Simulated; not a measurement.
# F11Hf2VNa, PBEsol: a self-consistent calculation at fixed positions

Program: an electronic-structure code (development build), plane waves with its own PAW datasets. The cell is strained, with displaced atoms. It was generated, and needn't be a real material.

## Input

Lengths are in Å, energies in eV and positions fractional. Keys for the starting density, mixing and convergence are left out.

```yaml
crystal:
  lattice:
    - [4.454377, 3.37885, 0.095495]
    - [4.377483, -3.275266, -0.028799]
    - [3.250383, -0.089035, -6.662733]
  atoms:
    - { symbol: F, position: [0.252773, 0.248181, 0.894562] }
    - { symbol: F, position: [0.717706, 0.71998, 0.11219] }
    - { symbol: Hf, position: [0.489929, 0.521557, 0.737869] }
    - { symbol: Hf, position: [0.514017, 0.459229, 0.243958] }
    - { symbol: V, position: [0.975957, 0.005445, 0.485461] }
    - { symbol: F, position: [0.479917, 0.524392, 0.489638] }
    - { symbol: F, position: [0.205769, 0.791412, 0.683737] }
    - { symbol: F, position: [0.211387, 0.778742, 0.290559] }
    - { symbol: F, position: [0.805493, 0.142052, 0.317058] }
    - { symbol: F, position: [0.758283, 0.208909, 0.698732] }
    - { symbol: F, position: [0.367066, 0.648377, 0.006898] }
    - { symbol: F, position: [0.673643, 0.331606, 0.974086] }
    - { symbol: Na, position: [0.989247, 0.006428, 0.999066] }
    - { symbol: F, position: [0.237311, 0.231096, 0.355783] }
    - { symbol: F, position: [0.798499, 0.738849, 0.640229] }
kpoints:
  mp_grid: { grid: [4, 4, 3], shift: [0.5, 0.0, 0.0] }
magnetization:
  spin_polarized: false
scf:
  occupations: { method: gaussian, width: 0.1822 }
  lower_state_search: "off"
hamiltonian:
  pseudopotentials: { kind: paw }
  xc: pbesol
basis:
  ecutwfc: 420
```

## Result

- Free energy: -44376.7359 eV per cell, -2958.4491 eV per atom (its zero depends on the PAW datasets)
- Energy extrapolated to zero smearing: -44376.6092 eV per cell
- Valence electrons: 151
- k-points at the start of the run: 24
- Spin: not polarised

Electrons near each atom are the smooth valence density's integral over a sphere (radii in Å: F 0.96, Hf 1.40, V 1.40, Na 1.40). The spheres may overlap, only waves up to 11 Å⁻¹ are summed, and the values aren't ionic charges.

| Atom | Electrons |
|---|---|
| F 1 | 6.72 |
| F 2 | 6.80 |
| Hf 3 | 24.86 |
| Hf 4 | 24.86 |
| V 5 | 13.76 |
| F 6 | 6.93 |
| F 7 | 6.82 |
| F 8 | 6.73 |
| F 9 | 6.90 |
| F 10 | 6.77 |
| F 11 | 6.80 |
| F 12 | 6.78 |
| Na 13 | 8.54 |
| F 14 | 6.76 |
| F 15 | 6.78 |

Long-wave Fourier components of the smooth valence density, as its integral over the cell times exp(-iG·r), in electrons:

| h k l | d, Å | Re | Im |
|---|---|---|---|
| 0 0 1 | 6.684 | -4.59 | -1.10 |
| 1 0 0 | 5.200 | -32.1 | 2.35 |
| 0 1 0 | 5.013 | -29.8 | -1.47 |
| 0 1 1 | 4.754 | -13.8 | -5.38 |
| 1 0 1 | 4.724 | -8.14 | -0.32 |
| 1 1 1 | 4.344 | -5.09 | -4.97 |
| 1 1 0 | 3.981 | 75.2 | 3.89 |
| 1 0 -1 | 3.678 | -6.04 | 0.59 |
| 0 1 -1 | 3.533 | 0.51 | 0.75 |
| 1 1 2 | 3.378 | -21.5 | -5.91 |
| 0 0 2 | 3.342 | -21.4 | -1.15 |
| 1 -1 0 | 3.325 | 56.1 | 1.12 |
| 0 1 2 | 3.271 | 59.2 | 8.60 |
| 1 0 2 | 3.204 | 52.6 | 6.57 |

This state isn't known to be the ground state.
